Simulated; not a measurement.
# LuBi2O4BrBa2F2Cl2, PBEsol: a self-consistent calculation at fixed positions

Program: an electronic-structure code (development build), plane waves with its own PAW datasets. The cell is a stack of two films. It was generated, and needn't be a real material.

## Input

Lengths are in Å, energies in eV and positions fractional. Keys for the starting density, mixing and convergence are left out.

```yaml
crystal:
  lattice:
    - [4.031373, -0.011781, 0.013784]
    - [-0.023384, 8.138505, -0.075446]
    - [0.029714, -0.08194, 8.559493]
  atoms:
    - { symbol: Lu, position: [0.087423, 0.266957, 0.114054] }
    - { symbol: Bi, position: [0.619476, 0.99346, 0.331679] }
    - { symbol: Bi, position: [0.608849, 0.53711, 0.344357] }
    - { symbol: O, position: [0.121862, 0.105854, 0.348415] }
    - { symbol: O, position: [0.625229, 0.129169, 0.097883] }
    - { symbol: O, position: [0.139431, 0.414129, 0.352682] }
    - { symbol: O, position: [0.589769, 0.410544, 0.128439] }
    - { symbol: Br, position: [0.09805, 0.770222, 0.116327] }
    - { symbol: Ba, position: [0.489883, 0.712505, 0.821656] }
    - { symbol: Ba, position: [0.973119, 0.313566, 0.5824] }
    - { symbol: F, position: [0.457122, 0.511869, 0.586521] }
    - { symbol: F, position: [0.972026, 0.522779, 0.808181] }
    - { symbol: Cl, position: [0.458758, 0.138263, 0.82495] }
    - { symbol: Cl, position: [0.978202, 0.888062, 0.590937] }
kpoints:
  mp_grid: { grid: [5, 3, 2], shift: [0.5, 0.5, 0.0] }
magnetization:
  spin_polarized: false
scf:
  occupations: { method: fermi_dirac }
  lower_state_search: "off"
hamiltonian:
  pseudopotentials: { kind: paw }
  xc: pbesol
basis:
  ecutwfc: 420
```

## Result

- Free energy: -59535.8893 eV per cell, -4252.5635 eV per atom (its zero depends on the PAW datasets)
- Energy extrapolated to zero smearing: -59535.8736 eV per cell
- Valence electrons: 134
- k-points at the start of the run: 16
- Spin: not polarised

Electrons near each atom are the smooth valence density's integral over a sphere (radii in Å: Lu 1.40, Bi 1.40, O 0.95, Br 1.40, Ba 1.40, F 0.96, Cl 1.28). The spheres may overlap, only waves up to 11 Å⁻¹ are summed, and the values aren't ionic charges.

| Atom | Electrons |
|---|---|
| Lu 1 | 22.86 |
| Bi 2 | 12.72 |
| Bi 3 | 12.90 |
| O 4 | 5.64 |
| O 5 | 5.58 |
| O 6 | 5.72 |
| O 7 | 5.63 |
| Br 8 | 6.09 |
| Ba 9 | 7.38 |
| Ba 10 | 7.54 |
| F 11 | 6.75 |
| F 12 | 6.69 |
| Cl 13 | 6.18 |
| Cl 14 | 6.22 |

Long-wave Fourier components of the smooth valence density, as its integral over the cell times exp(-iG·r), in electrons:

| h k l | d, Å | Re | Im |
|---|---|---|---|
| 0 0 1 | 8.558 | 0.60 | -28.6 |
| 0 1 0 | 8.137 | -12.3 | -26.2 |
| 0 1 -1 | 5.953 | 22.4 | -7.63 |
| 0 1 1 | 5.843 | -17.2 | -17.3 |
| 0 0 2 | 4.279 | -11.2 | -8.58 |
| 0 2 0 | 4.069 | 4.88 | -0.70 |
| 1 0 0 | 4.031 | 4.57 | -1.27 |
| 0 1 -2 | 3.817 | 21.1 | -7.77 |
| 0 1 2 | 3.758 | -19.7 | -1.83 |
| 0 2 -1 | 3.702 | -34.2 | -2.70 |
| 1 0 1 | 3.656 | 8.17 | -8.51 |
| 0 2 1 | 3.648 | -25.4 | -6.30 |
| 1 0 -1 | 3.637 | 6.32 | -4.51 |
| 1 -1 0 | 3.620 | 9.55 | 18.2 |

This state isn't known to be the ground state.
